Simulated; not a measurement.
# CoPbBr3, a composed functional: a self-consistent calculation at fixed positions

Program: an electronic-structure code (development build), plane waves with its own PAW datasets. The cell is a known structure type with other elements put in, then strained and with its atoms displaced. It was generated, and needn't be a real material.

## Input

Lengths are in Å, energies in eV and positions fractional. Keys for the starting density, mixing and convergence are left out.

```yaml
crystal:
  lattice:
    - [4.942715, -0.008289, 0.016537]
    - [-0.008289, 4.955695, 0.010272]
    - [0.016537, 0.010272, 4.996838]
  atoms:
    - { symbol: Co, position: [0.502448, 0.556772, 0.515833] }
    - { symbol: Pb, position: [0.020942, 0.976536, 0.989408] }
    - { symbol: Br, position: [0.483933, 0.484182, 0.001011] }
    - { symbol: Br, position: [0.966216, 0.489603, 0.503528] }
    - { symbol: Br, position: [0.459759, 0.001568, 0.522673] }
kpoints:
  mp_grid: { grid: [2, 2, 2], shift: [0, 0, 0] }
magnetization:
  spin_polarized: false
scf:
  occupations: { method: gaussian, width: 0.0486 }
hamiltonian:
  pseudopotentials: { kind: paw }
  xc: { preset: r2scan0, exx: 0.137 }
basis:
  ecutwfc: 500
```

## Result

The hybrid ran on the mesh above. Its free energy and density were then corrected to a 4×4×4 mesh, by adding the change that an r2SCAN run showed between the two meshes.

- Free energy: -25427.9797 eV per cell, -5085.5959 eV per atom (its zero depends on the PAW datasets)
- Valence electrons: 52
- k-points at the start of the run: 8
- Spin: not polarised

Electrons near each atom are the smooth valence density's integral over a sphere (radii in Å: Co 1.39, Pb 1.40, Br 1.40). The spheres may overlap, only waves up to 11 Å⁻¹ are summed, and the values aren't ionic charges.

| Atom | Electrons |
|---|---|
| Co 1 | 16.73 |
| Pb 2 | 11.69 |
| Br 3 | 6.16 |
| Br 4 | 6.20 |
| Br 5 | 6.25 |

Long-wave Fourier components of the smooth valence density, as its integral over the cell times exp(-iG·r), in electrons:

| h k l | d, Å | Re | Im |
|---|---|---|---|
| 0 0 1 | 4.997 | -9.48 | 3.02 |
| 0 1 0 | 4.956 | -8.69 | 5.93 |
| 1 0 0 | 4.943 | -9.40 | -1.86 |
| 0 1 1 | 3.526 | 16.8 | -3.84 |
| 1 0 1 | 3.526 | 18.3 | -2.77 |
| 0 1 -1 | 3.511 | 17.9 | -3.36 |
| 1 -1 0 | 3.506 | 17.3 | 0.70 |
| 1 0 -1 | 3.502 | 17.9 | -0.36 |
| 1 1 0 | 3.494 | 17.5 | -5.94 |
| 1 1 1 | 2.873 | 3.84 | 7.67 |
| 1 -1 1 | 2.872 | 2.76 | -3.83 |
| 1 -1 -1 | 2.867 | 3.10 | -6.19 |
| 1 1 -1 | 2.853 | 2.60 | 5.26 |
| 0 0 2 | 2.498 | 22.8 | -2.14 |

A later search on this cell and these settings reached a state 21 meV per atom lower, so the state above isn't the ground state.
